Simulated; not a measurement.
# Mn2SrO3, PBE with spin-orbit coupling: a self-consistent calculation at fixed positions

Program: an electronic-structure code (development build), plane waves with its own PAW datasets. The cell is a known structure type with other elements put in, then strained and with its atoms displaced. It was generated, and needn't be a real material.

## Input

Lengths are in Å, energies in eV and positions fractional. Keys for the starting density, mixing and convergence are left out.

```yaml
crystal:
  lattice:
    - [2.835081, 4.854672, 0.032262]
    - [-2.752304, 4.806881, 0.030299]
    - [0.00132, 0.024288, 3.686889]
  atoms:
    - { symbol: Mn, position: [0.329844, 0.332588, 0.493807], spin: 4.5, spin_axis: [0.00036, 0.00659, 0.99998] }
    - { symbol: Mn, position: [0.671311, 0.669528, 0.510147], spin: -4.5, spin_axis: [0.00036, 0.00659, 0.99998] }
    - { symbol: Sr, position: [0.99569, 0.004742, 0.998859] }
    - { symbol: O, position: [0.509342, 0.500329, 0.015525] }
    - { symbol: O, position: [0.508049, 0.003514, 0.993814] }
    - { symbol: O, position: [0.997662, 0.498443, 0.000282] }
kpoints:
  mp_grid: { grid: [4, 4, 5], shift: [0.0, 0.0, 0.0] }
magnetization:
  noncollinear: true
  spin_orbit: true
scf:
  occupations: { method: fermi_dirac }
hamiltonian:
  pseudopotentials: { kind: paw_fr }
  xc: pbe
basis:
  ecutwfc: 420
```

## Result

- Free energy: -13043.6504 eV per cell, -2173.9417 eV per atom (its zero depends on the PAW datasets)
- Energy extrapolated to zero smearing: -13043.6084 eV per cell
- Valence electrons: 58
- k-points at the start of the run: 80
- Spin: spinor wavefunctions
- Total spin moment of the cell: about (0.0, 0.0, 0.0) μB

Electrons near each atom are the smooth valence density's integral over a sphere (radii in Å: Mn 1.40, Sr 1.40, O 0.95). The spheres may overlap, only waves up to 11 Å⁻¹ are summed, and the values aren't ionic charges. The spin moments are the program's own, under a smooth weight round each atom that overlaps its neighbours', so an atom can show some of a neighbour's spin and they needn't add up to the total.

| Atom | Electrons | Spin moment (x, y, z), μB |
|---|---|---|
| Mn 1 | 13.67 | 0.00, 0.03, 4.04 |
| Mn 2 | 13.68 | 0.00, -0.02, -4.03 |
| Sr 3 | 8.00 | 0.00, 0.00, 0.00 |
| O 4 | 5.47 | 0.00, 0.00, 0.00 |
| O 5 | 5.48 | 0.00, 0.00, 0.01 |
| O 6 | 5.48 | 0.00, 0.00, -0.01 |

Long-wave Fourier components of the smooth valence density, as its integral over the cell times exp(-iG·r), in electrons:

| h k l | d, Å | Re | Im |
|---|---|---|---|
| 1 0 0 | 4.872 | -10.7 | 0.92 |
| 1 1 0 | 4.830 | -12.0 | 0.06 |
| 0 1 0 | 4.801 | -11.0 | -0.29 |
| 0 0 1 | 3.687 | -1.62 | 0.01 |
| 1 0 1 | 2.950 | 9.04 | 0.81 |
| 1 1 1 | 2.949 | 11.8 | -0.91 |
| 0 1 1 | 2.933 | 9.22 | 0.22 |
| 1 0 -1 | 2.930 | 10.8 | 0.47 |
| 0 1 -1 | 2.916 | 11.0 | -0.86 |
| 1 1 -1 | 2.912 | 10.1 | 0.53 |
| 2 1 0 | 2.811 | 19.7 | -0.35 |
| 1 -1 0 | 2.793 | 19.6 | 0.17 |
| 1 2 0 | 2.769 | 19.5 | 0.35 |
| 2 0 0 | 2.436 | 4.89 | -0.46 |

This state isn't known to be the ground state.
